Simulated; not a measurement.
# Au2PtSbNb2B2O8, r2SCAN: a self-consistent calculation at fixed positions

Program: an electronic-structure code (development build), plane waves with its own PAW datasets. The cell is a stack of two films. It was generated, and needn't be a real material.

## Input

Lengths are in Å, energies in eV and positions fractional. Keys for the starting density, mixing and convergence are left out.

```yaml
crystal:
  lattice:
    - [4.927885, 0.001941, -0.000889]
    - [1.893078, -4.505396, 0.001269]
    - [-0.001488, -0.002945, 8.237568]
  atoms:
    - { symbol: Au, position: [0.931436, 0.499596, 0.356228] }
    - { symbol: Au, position: [0.262632, 0.831008, 0.154842] }
    - { symbol: Pt, position: [0.945273, 0.499904, 0.04624] }
    - { symbol: Sb, position: [0.595897, 0.151822, 0.250175] }
    - { symbol: Nb, position: [0.422638, 0.768988, 0.765933] }
    - { symbol: Nb, position: [0.05368, 0.35163, 0.621456] }
    - { symbol: B, position: [0.830328, 0.150154, 0.904325] }
    - { symbol: B, position: [0.663621, 0.972897, 0.477854] }
    - { symbol: O, position: [0.737629, 0.391645, 0.803344] }
    - { symbol: O, position: [0.852567, 0.155891, 0.471139] }
    - { symbol: O, position: [0.093169, 0.067018, 0.807764] }
    - { symbol: O, position: [0.21321, 0.507337, 0.849352] }
    - { symbol: O, position: [0.762121, 0.716592, 0.576572] }
    - { symbol: O, position: [0.292707, 0.6049, 0.530928] }
    - { symbol: O, position: [0.395091, 0.079544, 0.572607] }
    - { symbol: O, position: [0.651253, 0.956159, 0.900782] }
kpoints:
  mp_grid: { grid: [4, 4, 3], shift: [0.5, 0.5, 0.5] }
magnetization:
  spin_polarized: false
scf:
  occupations: { method: fermi_dirac }
  lower_state_search: "off"
hamiltonian:
  pseudopotentials: { kind: paw }
  xc: r2scan
basis:
  ecutwfc: 500
```

## Result

- Free energy: -59345.4889 eV per cell, -3709.0931 eV per atom (its zero depends on the PAW datasets)
- Energy extrapolated to zero smearing: -59345.4311 eV per cell
- Valence electrons: 151
- k-points at the start of the run: 24
- Spin: not polarised

Electrons near each atom are the smooth valence density's integral over a sphere (radii in Å: Au 1.40, Pt 1.40, Sb 1.40, Nb 1.40, B 1.15, O 0.95). The spheres may overlap, only waves up to 11 Å⁻¹ are summed, and the values aren't ionic charges.

| Atom | Electrons |
|---|---|
| Au 1 | 18.33 |
| Au 2 | 17.78 |
| Pt 3 | 16.99 |
| Sb 4 | 13.20 |
| Nb 5 | 12.27 |
| Nb 6 | 12.86 |
| B 7 | 4.65 |
| B 8 | 4.82 |
| O 9 | 6.11 |
| O 10 | 5.91 |
| O 11 | 6.18 |
| O 12 | 5.72 |
| O 13 | 6.12 |
| O 14 | 5.62 |
| O 15 | 6.12 |
| O 16 | 5.79 |

Long-wave Fourier components of the smooth valence density, as its integral over the cell times exp(-iG·r), in electrons:

| h k l | d, Å | Re | Im |
|---|---|---|---|
| 0 0 1 | 8.238 | -2.29 | -2.15 |
| 1 0 0 | 4.544 | 17.1 | 0.89 |
| 0 1 0 | 4.506 | -14.0 | 2.09 |
| 0 0 2 | 4.119 | -6.18 | -3.86 |
| 1 1 0 | 4.087 | -17.0 | -17.5 |
| 1 0 -1 | 3.980 | -6.09 | -0.64 |
| 1 0 1 | 3.978 | 5.38 | -10.6 |
| 0 1 1 | 3.954 | 2.43 | 9.87 |
| 0 1 -1 | 3.952 | 2.23 | 9.20 |
| 1 1 1 | 3.661 | 18.4 | -0.74 |
| 1 1 -1 | 3.661 | -2.04 | -3.54 |
| 1 0 -2 | 3.053 | 33.9 | 3.65 |
| 1 0 2 | 3.051 | -3.34 | 9.67 |
| 0 1 2 | 3.041 | -0.19 | -4.58 |

This state isn't known to be the ground state.
